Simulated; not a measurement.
# Te2Rb4O6, r2SCAN: a self-consistent calculation at fixed positions

Program: an electronic-structure code (development build), plane waves with its own PAW datasets. The cell matches entry 7222622 of the Crystallography Open Database, at 1.043 times its volume per atom.

## Input

Lengths are in Å, energies in eV and positions fractional. Keys for the starting density, mixing and convergence are left out.

```yaml
crystal:
  lattice:
    - [0.0, 6.57074, 0.0]
    - [5.698698, -3.28537, 0.0]
    - [0.0, 0.0, -7.594884]
  atoms:
    - { symbol: Te, position: [0.34, 0.68, 0.648] }
    - { symbol: Te, position: [0.66, 0.32, 0.352] }
    - { symbol: Rb, position: [0.666, 0.332, 0.875] }
    - { symbol: Rb, position: [0.334, 0.668, 0.125] }
    - { symbol: O, position: [0.766, 0.532, 0.546] }
    - { symbol: O, position: [0.234, 0.468, 0.454] }
    - { symbol: Rb, position: [0.0, 0.0, 0.5] }
    - { symbol: Rb, position: [0.0, 0.0, 0.0] }
    - { symbol: O, position: [0.19, 0.81, 0.781] }
    - { symbol: O, position: [0.38, 0.19, 0.219] }
    - { symbol: O, position: [0.81, 0.19, 0.219] }
    - { symbol: O, position: [0.62, 0.81, 0.781] }
kpoints:
  mp_grid: { grid: [3, 3, 3], shift: [0.0, 0.0, 0.0] }
magnetization:
  spin_polarized: false
scf:
  occupations: { method: fermi_dirac, width: 0.0731 }
  lower_state_search: "off"
hamiltonian:
  pseudopotentials: { kind: paw }
  xc: r2scan
basis:
  ecutwfc: 500
```

## Result

- Free energy: -30509.7065 eV per cell, -2542.4755 eV per atom (its zero depends on the PAW datasets)
- Energy extrapolated to zero smearing: -30509.6361 eV per cell
- Valence electrons: 104
- k-points at the start of the run: 10
- Spin: not polarised

Electrons near each atom are the smooth valence density's integral over a sphere (radii in Å: Te 1.40, Rb 1.40, O 0.95). The spheres may overlap, only waves up to 11 Å⁻¹ are summed, and the values aren't ionic charges.

| Atom | Electrons |
|---|---|
| Te 1 | 14.69 |
| Te 2 | 14.69 |
| Rb 3 | 7.46 |
| Rb 4 | 7.46 |
| O 5 | 5.63 |
| O 6 | 5.63 |
| Rb 7 | 7.49 |
| Rb 8 | 7.50 |
| O 9 | 5.67 |
| O 10 | 5.67 |
| O 11 | 5.67 |
| O 12 | 5.67 |

Long-wave Fourier components of the smooth valence density, as its integral over the cell times exp(-iG·r), in electrons:

| h k l | d, Å | Re | Im |
|---|---|---|---|
| 0 0 1 | 7.595 | -13.1 | 0.00 |
| 0 1 0 | 5.699 | -6.87 | 0.00 |
| 1 0 0 | 5.692 | -10.3 | 0.00 |
| 1 -1 0 | 5.692 | -10.3 | 0.00 |
| 0 1 1 | 4.558 | -17.0 | 0.00 |
| 0 1 -1 | 4.558 | 44.5 | 0.00 |
| 1 0 1 | 4.555 | 9.71 | 0.00 |
| 1 0 -1 | 4.555 | -6.78 | 0.00 |
| 1 -1 1 | 4.555 | -6.78 | 0.00 |
| 1 -1 -1 | 4.555 | 9.71 | 0.00 |
| 0 0 2 | 3.797 | -5.88 | 0.00 |
| 1 1 0 | 3.289 | 36.3 | 0.00 |
| 1 -2 0 | 3.289 | 36.3 | 0.00 |
| 2 -1 0 | 3.285 | 30.7 | 0.00 |

This state isn't known to be the ground state.
